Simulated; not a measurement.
# Ag4Er4, PBE: a self-consistent calculation at fixed positions

Program: an electronic-structure code (development build), plane waves with its own PAW datasets. The cell is strained, with displaced atoms. It was generated, and needn't be a real material.

## Input

Lengths are in Å, energies in eV and positions fractional. Keys for the starting density, mixing and convergence are left out.

```yaml
crystal:
  lattice:
    - [3.589098, 3.577791, -3.546618]
    - [-3.615867, 3.641306, 3.583365]
    - [3.591594, 0.004989, 3.554103]
  atoms:
    - { symbol: Ag, position: [0.011568, 0.001548, 0.984458] }
    - { symbol: Ag, position: [0.495164, 0.521939, 0.993964] }
    - { symbol: Ag, position: [0.737052, 0.251619, 0.496397] }
    - { symbol: Ag, position: [0.205487, 0.748724, 0.487988] }
    - { symbol: Er, position: [0.278913, 0.257215, 0.505498] }
    - { symbol: Er, position: [0.731202, 0.756233, 0.477924] }
    - { symbol: Er, position: [0.495888, 0.95839, 0.999146] }
    - { symbol: Er, position: [0.008315, 0.515625, 0.953561] }
kpoints:
  mp_grid: { grid: [3, 3, 4], shift: [0.0, 0.5, 0.5] }
magnetization:
  spin_polarized: false
scf:
  occupations: { method: fermi_dirac }
  lower_state_search: "off"
hamiltonian:
  pseudopotentials: { kind: paw }
  xc: pbe
basis:
  ecutwfc: 420
```

## Result

- Free energy: -78708.8280 eV per cell, -9838.6035 eV per atom (its zero depends on the PAW datasets)
- Energy extrapolated to zero smearing: -78707.7107 eV per cell
- Valence electrons: 164
- k-points at the start of the run: 18
- Spin: not polarised

Electrons near each atom are the smooth valence density's integral over a sphere (radii in Å: Ag 1.40, Er 1.40). The spheres may overlap, only waves up to 11 Å⁻¹ are summed, and the values aren't ionic charges.

| Atom | Electrons |
|---|---|
| Ag 1 | 18.11 |
| Ag 2 | 18.19 |
| Ag 3 | 18.12 |
| Ag 4 | 18.17 |
| Er 5 | 20.01 |
| Er 6 | 20.04 |
| Er 7 | 20.06 |
| Er 8 | 20.03 |

Long-wave Fourier components of the smooth valence density, as its integral over the cell times exp(-iG·r), in electrons:

| h k l | d, Å | Re | Im |
|---|---|---|---|
| 0 1 0 | 5.915 | -0.82 | 9.10 |
| 1 0 0 | 5.845 | -2.52 | -2.46 |
| 1 -1 0 | 5.068 | 0.53 | -0.29 |
| 0 0 1 | 5.053 | -0.64 | 4.13 |
| 0 1 -1 | 3.850 | -2.42 | 11.9 |
| 1 0 1 | 3.837 | 3.81 | 2.10 |
| 0 1 1 | 3.833 | 3.76 | 4.05 |
| 1 0 -1 | 3.808 | -1.18 | -8.78 |
| 1 1 0 | 3.609 | -7.25 | 2.56 |
| 1 -1 1 | 3.597 | -6.76 | 6.24 |
| 1 -1 -1 | 3.559 | -7.35 | 12.4 |
| 1 -2 0 | 3.075 | 4.44 | 4.44 |
| 2 -1 0 | 3.045 | -13.2 | -8.77 |
| 0 2 0 | 2.957 | -2.58 | 3.20 |

This state isn't known to be the ground state.
